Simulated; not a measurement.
# Pt8Mg2K4Si2, r2SCAN: a self-consistent calculation at fixed positions

Program: an electronic-structure code (development build), plane waves with its own PAW datasets. The cell is a known structure type with other elements put in, at an estimated volume. It was generated, and needn't be a real material.

## Input

Lengths are in Å, energies in eV and positions fractional. Keys for the starting density, mixing and convergence are left out.

```yaml
crystal:
  lattice:
    - [8.196923, 0.0, 0.0]
    - [0.0, 6.407973, 0.0]
    - [0.003213, 0.0, 6.146232]
  atoms:
    - { symbol: Pt, position: [0.71678, 0.60026, 0.43548] }
    - { symbol: Pt, position: [0.21678, 0.39974, 0.93548] }
    - { symbol: Pt, position: [0.27791, 0.71452, 0.31204] }
    - { symbol: Pt, position: [0.77791, 0.28548, 0.81204] }
    - { symbol: Mg, position: [0.0, 0.18612, 0.0] }
    - { symbol: Mg, position: [0.5, 0.81388, 0.5] }
    - { symbol: Pt, position: [0.93827, 0.21182, 0.36245] }
    - { symbol: Pt, position: [0.43827, 0.78818, 0.86245] }
    - { symbol: Pt, position: [0.55832, 0.15553, 0.42645] }
    - { symbol: Pt, position: [0.05832, 0.84447, 0.92645] }
    - { symbol: K, position: [0.49469, 0.18565, 0.98922] }
    - { symbol: K, position: [0.99469, 0.81435, 0.48922] }
    - { symbol: K, position: [0.7499, 0.6718, 0.98468] }
    - { symbol: K, position: [0.2499, 0.3282, 0.48468] }
    - { symbol: Si, position: [0.24768, 0.68748, 0.00561] }
    - { symbol: Si, position: [0.74768, 0.31252, 0.50561] }
kpoints:
  mp_grid: { grid: [3, 3, 3], shift: [0.5, 0.0, 0.5] }
magnetization:
  spin_polarized: false
scf:
  occupations: { method: methfessel_paxton, width: 0.014 }
  lower_state_search: "off"
hamiltonian:
  pseudopotentials: { kind: paw }
  xc: r2scan
basis:
  ecutwfc: 500
```

## Result

- Free energy: -111576.1193 eV per cell, -6973.5075 eV per atom (its zero depends on the PAW datasets)
- Energy extrapolated to zero smearing: -111576.1193 eV per cell
- Valence electrons: 208
- k-points at the start of the run: 10
- Spin: not polarised

Electrons near each atom are the smooth valence density's integral over a sphere (radii in Å: Pt 1.40, Mg 1.40, K 1.40, Si 1.40). The spheres may overlap, only waves up to 11 Å⁻¹ are summed, and the values aren't ionic charges.

| Atom | Electrons |
|---|---|
| Pt 1 | 17.51 |
| Pt 2 | 17.51 |
| Pt 3 | 17.54 |
| Pt 4 | 17.54 |
| Mg 5 | 10.18 |
| Mg 6 | 10.18 |
| Pt 7 | 17.50 |
| Pt 8 | 17.50 |
| Pt 9 | 17.50 |
| Pt 10 | 17.50 |
| K 11 | 8.15 |
| K 12 | 8.15 |
| K 13 | 8.08 |
| K 14 | 8.08 |
| Si 15 | 8.58 |
| Si 16 | 8.58 |

Long-wave Fourier components of the smooth valence density, as its integral over the cell times exp(-iG·r), in electrons:

| h k l | d, Å | Re | Im |
|---|---|---|---|
| 0 1 0 | 6.408 | -4.01 | 0.00 |
| 1 1 0 | 5.048 | 23.6 | -15.4 |
| 1 -1 0 | 5.048 | -23.6 | 15.4 |
| 1 0 1 | 4.919 | 14.1 | -26.6 |
| 1 0 -1 | 4.916 | 21.8 | -22.0 |
| 0 1 1 | 4.436 | 0.61 | 1.66 |
| 0 1 -1 | 4.436 | -0.61 | 1.66 |
| 2 0 0 | 4.098 | 1.20 | -0.02 |
| 1 1 1 | 3.902 | 7.45 | 5.05 |
| 1 -1 1 | 3.902 | 7.45 | 5.05 |
| 1 1 -1 | 3.901 | 3.56 | 7.67 |
| 1 -1 -1 | 3.901 | 3.56 | 7.67 |
| 2 1 0 | 3.453 | 54.3 | 1.40 |
| 2 -1 0 | 3.453 | 54.3 | 1.40 |

This state isn't known to be the ground state.
